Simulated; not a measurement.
# Pd2Cl4, PBE: a self-consistent calculation at fixed positions

Program: an electronic-structure code (development build), plane waves with its own PAW datasets. The cell is strained, with displaced atoms. It was generated, and needn't be a real material.

## Input

Lengths are in Å, energies in eV and positions fractional. Keys for the starting density, mixing and convergence are left out.

```yaml
crystal:
  lattice:
    - [3.779054, 0.001425, -0.013023]
    - [0.001249, 3.285877, 0.02389]
    - [-0.037598, 0.078681, 10.895587]
  atoms:
    - { symbol: Pd, position: [0.010972, 0.501642, 0.007386] }
    - { symbol: Pd, position: [0.503011, 0.028184, 0.502861] }
    - { symbol: Cl, position: [0.205884, 0.002826, 0.133002] }
    - { symbol: Cl, position: [0.291458, 0.51698, 0.640367] }
    - { symbol: Cl, position: [0.697181, 0.533016, 0.379543] }
    - { symbol: Cl, position: [0.849045, 0.98254, 0.884975] }
kpoints:
  mp_grid: { grid: [5, 6, 2], shift: [0.0, 0.5, 0.0] }
magnetization:
  spin_polarized: false
scf:
  occupations: { method: fermi_dirac }
  lower_state_search: "off"
hamiltonian:
  pseudopotentials: { kind: paw }
  xc: pbe
basis:
  ecutwfc: 420
```

## Result

- Free energy: -18265.9458 eV per cell, -3044.3243 eV per atom (its zero depends on the PAW datasets)
- Energy extrapolated to zero smearing: -18265.9426 eV per cell
- Valence electrons: 64
- k-points at the start of the run: 30
- Spin: not polarised

Electrons near each atom are the smooth valence density's integral over a sphere (radii in Å: Pd 1.40, Cl 1.28). The spheres may overlap, only waves up to 11 Å⁻¹ are summed, and the values aren't ionic charges.

| Atom | Electrons |
|---|---|
| Pd 1 | 17.70 |
| Pd 2 | 17.43 |
| Cl 3 | 6.33 |
| Cl 4 | 6.22 |
| Cl 5 | 6.32 |
| Cl 6 | 6.41 |

Long-wave Fourier components of the smooth valence density, as its integral over the cell times exp(-iG·r), in electrons:

| h k l | d, Å | Re | Im |
|---|---|---|---|
| 0 0 1 | 10.895 | 0.37 | -0.45 |
| 0 0 2 | 5.447 | 30.3 | -1.94 |
| 1 0 0 | 3.779 | 1.17 | -1.45 |
| 0 0 3 | 3.631 | 0.58 | -1.35 |
| 1 0 -1 | 3.578 | 29.7 | -1.63 |
| 1 0 1 | 3.563 | 30.7 | -1.57 |
| 0 1 0 | 3.286 | -0.10 | -0.46 |
| 0 1 1 | 3.158 | -13.7 | 1.81 |
| 0 1 -1 | 3.133 | -13.5 | 1.59 |
| 1 0 -2 | 3.115 | 13.3 | 0.85 |
| 1 0 2 | 3.095 | -12.8 | 1.13 |
| 0 1 2 | 2.832 | -0.43 | -1.21 |
| 0 1 -2 | 2.796 | 1.13 | -2.41 |
| 0 0 4 | 2.724 | 9.69 | 0.09 |

This state isn't known to be the ground state.
